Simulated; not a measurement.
# S4Na2Cr2, r2SCAN: a self-consistent calculation at fixed positions

Program: an electronic-structure code (development build), plane waves with its own PAW datasets. The cell is strained, with displaced atoms. It was generated, and needn't be a real material.

## Input

Lengths are in Å, energies in eV and positions fractional. Keys for the starting density, mixing and convergence are left out.

```yaml
crystal:
  lattice:
    - [5.250586, 3.067607, 0.018308]
    - [-1.718029, 3.011892, 0.010963]
    - [1.757021, 1.050002, 6.522586]
  atoms:
    - { symbol: S, position: [0.220246, 0.482605, 0.785338] }
    - { symbol: S, position: [0.7217, 0.021074, 0.798154] }
    - { symbol: S, position: [0.25754, 0.01624, 0.213815] }
    - { symbol: S, position: [0.739069, 0.435449, 0.221461] }
    - { symbol: Na, position: [0.9783, 0.520431, 0.546054] }
    - { symbol: Na, position: [0.503571, 0.974987, 0.491049] }
    - { symbol: Cr, position: [0.023988, 0.048638, 0.984123] }
    - { symbol: Cr, position: [0.523663, 0.48768, 0.978134] }
kpoints:
  mp_grid: { grid: [3, 5, 3], shift: [0.0, 0.5, 0.5] }
magnetization:
  spin_polarized: false
scf:
  occupations: { method: fermi_dirac }
  lower_state_search: "off"
hamiltonian:
  pseudopotentials: { kind: paw }
  xc: r2scan
basis:
  ecutwfc: 500
```

## Result

- Free energy: -13370.6872 eV per cell, -1671.3359 eV per atom (its zero depends on the PAW datasets)
- Energy extrapolated to zero smearing: -13370.4889 eV per cell
- Valence electrons: 70
- k-points at the start of the run: 23
- Spin: not polarised

Electrons near each atom are the smooth valence density's integral over a sphere (radii in Å: S 1.32, Na 1.40, Cr 1.40). The spheres may overlap, only waves up to 11 Å⁻¹ are summed, and the values aren't ionic charges.

| Atom | Electrons |
|---|---|
| S 1 | 5.56 |
| S 2 | 5.60 |
| S 3 | 5.34 |
| S 4 | 5.38 |
| Na 5 | 8.43 |
| Na 6 | 8.42 |
| Cr 7 | 13.45 |
| Cr 8 | 13.47 |

Long-wave Fourier components of the smooth valence density, as the integral over the cell of the density times exp(-iG·r), in electrons:

| h k l | d, Å | Re | Im |
|---|---|---|---|
| 0 0 1 | 6.516 | 13.7 | 4.66 |
| 1 0 0 | 5.796 | -0.60 | 1.26 |
| 1 0 1 | 5.177 | 0.02 | 1.72 |
| 1 0 -1 | 3.798 | 0.52 | -3.57 |
| 0 1 0 | 3.467 | -0.24 | -4.34 |
| 1 0 2 | 3.298 | -1.04 | -4.18 |
| 0 0 2 | 3.258 | 20.7 | 2.28 |
| 0 1 1 | 3.069 | -0.74 | -8.81 |
| 0 1 -1 | 3.053 | 0.24 | -2.97 |
| 2 0 1 | 3.007 | 4.47 | -3.52 |
| 1 1 0 | 2.986 | 4.32 | -5.53 |
| 1 -1 0 | 2.965 | 3.55 | -1.16 |
| 2 0 0 | 2.898 | 20.7 | -5.96 |
| 1 1 1 | 2.897 | 21.0 | -4.49 |

This state isn't known to be the ground state. Spin polarisation was switched off, and a magnetic state may lie much lower.
